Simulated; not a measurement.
# BrI2NLi6, a composed functional: a self-consistent calculation at fixed positions

Program: an electronic-structure code (development build), plane waves with its own PAW datasets. The cell is strained, with displaced atoms. It was generated, and needn't be a real material.

## Input

Lengths are in Å, energies in eV and positions fractional. Keys for the starting density, mixing and convergence are left out.

```yaml
crystal:
  lattice:
    - [0.060088, 4.646644, 4.546404]
    - [4.822959, -0.0468, 4.653292]
    - [4.78939, 4.719962, -0.013231]
  atoms:
    - { symbol: Br, position: [0.993736, 0.001762, 0.005538] }
    - { symbol: I, position: [0.750266, 0.741438, 0.747868] }
    - { symbol: I, position: [0.251181, 0.252905, 0.245413] }
    - { symbol: "N", position: [0.497973, 0.501385, 0.499003] }
    - { symbol: Li, position: [0.686158, 0.313102, 0.684953] }
    - { symbol: Li, position: [0.682881, 0.310418, 0.321231] }
    - { symbol: Li, position: [0.320966, 0.68858, 0.312816] }
    - { symbol: Li, position: [0.321084, 0.684232, 0.681244] }
    - { symbol: Li, position: [0.681368, 0.682469, 0.313729] }
    - { symbol: Li, position: [0.313531, 0.317498, 0.683202] }
kpoints:
  mp_grid: { grid: [4, 4, 4], shift: [0.0, 0.0, 0.5] }
magnetization:
  spin_polarized: false
scf:
  occupations: { method: fermi_dirac }
  lower_state_search: "off"
hamiltonian:
  pseudopotentials: { kind: paw }
  xc: { exchange: { b88: 0.81, rpbe: 0.19 }, correlation: pbesol }
basis:
  ecutwfc: 420
```

## Result

- Free energy: -19513.2697 eV per cell, -1951.3270 eV per atom (its zero depends on the PAW datasets)
- Energy extrapolated to zero smearing: -19513.2697 eV per cell
- Valence electrons: 64
- k-points at the start of the run: 32
- Spin: not polarised

Electrons near each atom are the smooth valence density's integral over a sphere (radii in Å: Br 1.40, I 1.40, N 1.02, Li 1.40). The spheres may overlap, only waves up to 11 Å⁻¹ are summed, and the values aren't ionic charges.

| Atom | Electrons |
|---|---|
| Br 1 | 6.09 |
| I 2 | 15.11 |
| I 3 | 15.11 |
| N 4 | 5.13 |
| Li 5 | 3.27 |
| Li 6 | 3.27 |
| Li 7 | 3.42 |
| Li 8 | 3.31 |
| Li 9 | 3.54 |
| Li 10 | 3.47 |

Long-wave Fourier components of the smooth valence density, as its integral over the cell times exp(-iG·r), in electrons:

| h k l | d, Å | Re | Im |
|---|---|---|---|
| 0 1 0 | 5.495 | -6.16 | -0.06 |
| 0 0 1 | 5.442 | -5.07 | -0.24 |
| 1 1 1 | 5.419 | -4.45 | -0.06 |
| 1 0 0 | 5.328 | -5.46 | 0.19 |
| 0 1 1 | 4.775 | -11.3 | -1.28 |
| 1 0 1 | 4.705 | -11.3 | -0.26 |
| 1 1 0 | 4.605 | -11.1 | -0.35 |
| 1 1 2 | 3.362 | 28.7 | 1.36 |
| 1 2 1 | 3.348 | 28.5 | 0.90 |
| 1 -1 0 | 3.342 | 28.5 | -0.04 |
| 0 1 -1 | 3.334 | 28.3 | 0.09 |
| 1 0 -1 | 3.282 | 28.1 | -0.40 |
| 2 1 1 | 3.249 | 27.9 | 0.79 |
| 0 2 1 | 2.885 | 0.79 | 0.04 |

This state isn't known to be the ground state.
